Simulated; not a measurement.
# Rh3Cr, PBE: a self-consistent calculation at fixed positions

Program: an electronic-structure code (development build), plane waves with its own PAW datasets. The cell is a known structure type with other elements put in, then strained and with its atoms displaced. It was generated, and needn't be a real material.

## Input

Lengths are in Å, energies in eV and positions fractional. Keys for the starting density, mixing and convergence are left out.

```yaml
crystal:
  lattice:
    - [3.629198, 0.002533, -0.084131]
    - [0.002533, 3.692428, 0.051836]
    - [-0.084131, 0.051836, 3.690616]
  atoms:
    - { symbol: Rh, position: [0.999871, 0.493533, 0.527851] }
    - { symbol: Rh, position: [0.511763, 7.8e-05, 0.48533] }
    - { symbol: Rh, position: [0.495582, 0.503956, 0.002484] }
    - { symbol: Cr, position: [0.993497, 0.001396, 0.000625] }
kpoints:
  mp_grid: { grid: [5, 5, 5], shift: [0.5, 0.5, 0.0] }
magnetization:
  spin_polarized: false
scf:
  occupations: { method: fermi_dirac }
  lower_state_search: "off"
hamiltonian:
  pseudopotentials: { kind: paw }
  xc: pbe
basis:
  ecutwfc: 420
```

## Result

- Free energy: -22586.2108 eV per cell, -5646.5527 eV per atom (its zero depends on the PAW datasets)
- Energy extrapolated to zero smearing: -22586.1335 eV per cell
- Valence electrons: 65
- k-points at the start of the run: 63
- Spin: not polarised

Electrons near each atom are the smooth valence density's integral over a sphere (radii in Å: Rh 1.40, Cr 1.40). The spheres may overlap, only waves up to 11 Å⁻¹ are summed, and the values aren't ionic charges.

| Atom | Electrons |
|---|---|
| Rh 1 | 16.79 |
| Rh 2 | 16.77 |
| Rh 3 | 16.79 |
| Cr 4 | 13.91 |

Long-wave Fourier components of the smooth valence density, as its integral over the cell times exp(-iG·r), in electrons:

| h k l | d, Å | Re | Im |
|---|---|---|---|
| 0 1 0 | 3.691 | -1.79 | -0.30 |
| 0 0 1 | 3.687 | -1.56 | 0.78 |
| 1 0 0 | 3.626 | -1.73 | 1.01 |
| 1 0 -1 | 2.647 | -0.94 | -3.28 |
| 0 1 1 | 2.646 | -1.00 | -1.87 |
| 1 1 0 | 2.590 | -0.86 | 0.61 |
| 1 -1 0 | 2.584 | -0.88 | 1.97 |
| 0 1 -1 | 2.572 | -1.06 | 2.89 |
| 1 0 1 | 2.528 | -0.70 | 1.94 |
| 1 -1 -1 | 2.170 | 29.3 | 0.67 |
| 1 1 -1 | 2.132 | 28.6 | 0.75 |
| 1 1 1 | 2.106 | 28.3 | -0.72 |
| 1 -1 1 | 2.066 | 27.4 | -0.79 |
| 0 2 0 | 1.846 | 23.4 | 0.07 |

This state isn't known to be the ground state.
